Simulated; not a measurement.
# SnMg2O6Ti2B2, a composed functional: a self-consistent calculation at fixed positions

Program: an electronic-structure code (development build), plane waves with its own PAW datasets. The cell is a stack of two films. It was generated, and needn't be a real material.

## Input

Lengths are in Å, energies in eV and positions fractional. Keys for the starting density, mixing and convergence are left out.

```yaml
crystal:
  lattice:
    - [4.809906, 0.02982, 0.03405]
    - [2.379128, -4.13033, -0.006295]
    - [0.065638, 0.051907, 9.201219]
  atoms:
    - { symbol: Sn, position: [0.510451, 0.83044, 0.203947] }
    - { symbol: Mg, position: [0.849451, 0.138494, 0.324778] }
    - { symbol: Mg, position: [0.219858, 0.459545, 0.110752] }
    - { symbol: O, position: [0.7113, 0.694296, 0.653356] }
    - { symbol: O, position: [0.422149, 0.298393, 0.649549] }
    - { symbol: O, position: [0.02605, 0.983554, 0.64837] }
    - { symbol: O, position: [0.072302, 0.602255, 0.920707] }
    - { symbol: O, position: [0.351872, 0.027157, 0.918768] }
    - { symbol: O, position: [0.773695, 0.312642, 0.919673] }
    - { symbol: Ti, position: [0.38881, 0.668579, 0.787695], spin: 1.0 }
    - { symbol: Ti, position: [0.059043, 0.331236, 0.51283], spin: -1.0 }
    - { symbol: B, position: [0.72539, 0.001028, 0.648409] }
    - { symbol: B, position: [0.084501, 0.321843, 0.909946] }
kpoints:
  mp_grid: { grid: [4, 4, 2], shift: [0.0, 0.5, 0.5] }
magnetization:
  spin_polarized: true
scf:
  occupations: { method: gaussian, width: 0.0333 }
hamiltonian:
  pseudopotentials: { kind: paw }
  xc:
    exchange: { pbe: { weight: 1.0, kappa: 0.829, mu: 0.2119 } }
    correlation: pbe
basis:
  ecutwfc: 420
```

## Result

- Free energy: -18578.2025 eV per cell, -1429.0925 eV per atom (its zero depends on the PAW datasets)
- Energy extrapolated to zero smearing: -18578.2010 eV per cell
- Valence electrons: 100
- k-points at the start of the run: 16
- Spin: collinear
- Total spin moment of the cell: about -2.0 μB

Electrons near each atom are the smooth valence density's integral over a sphere (radii in Å: Sn 1.40, Mg 1.40, O 0.95, Ti 1.40, B 1.15). The spheres may overlap, only waves up to 11 Å⁻¹ are summed, and the values aren't ionic charges. The spin moments are the program's own, from other spheres that don't overlap.

| Atom | Electrons | Spin moment, μB |
|---|---|---|
| Sn 1 | 12.28 | 0.03 |
| Mg 2 | 9.02 | -0.05 |
| Mg 3 | 9.31 | 0.00 |
| O 4 | 5.79 | 0.02 |
| O 5 | 5.81 | 0.00 |
| O 6 | 5.84 | 0.00 |
| O 7 | 5.97 | 0.00 |
| O 8 | 5.85 | 0.01 |
| O 9 | 5.67 | 0.01 |
| Ti 10 | 11.11 | -0.30 |
| Ti 11 | 10.82 | -1.04 |
| B 12 | 4.46 | -0.01 |
| B 13 | 5.29 | 0.00 |

Long-wave Fourier components of the smooth valence density, as its integral over the cell times exp(-iG·r), in electrons:

| h k l | d, Å | Re | Im |
|---|---|---|---|
| 0 0 1 | 9.200 | 4.00 | 10.9 |
| 0 0 2 | 4.600 | -7.69 | -6.10 |
| 1 0 0 | 4.182 | 0.36 | -8.16 |
| 0 1 0 | 4.145 | -4.44 | -3.06 |
| 1 1 0 | 4.138 | -3.02 | -8.65 |
| 1 0 1 | 3.833 | -4.26 | -10.6 |
| 0 1 -1 | 3.795 | -3.76 | 15.8 |
| 1 1 1 | 3.783 | -2.70 | 8.90 |
| 1 0 -1 | 3.782 | -14.5 | -9.99 |
| 1 1 -1 | 3.764 | -0.77 | -2.05 |
| 0 1 1 | 3.763 | -10.3 | 2.50 |
| 1 0 2 | 3.122 | 13.2 | 1.05 |
| 0 1 -2 | 3.096 | -15.3 | -20.6 |
| 1 1 2 | 3.087 | -6.26 | 15.8 |

This state isn't known to be the ground state.
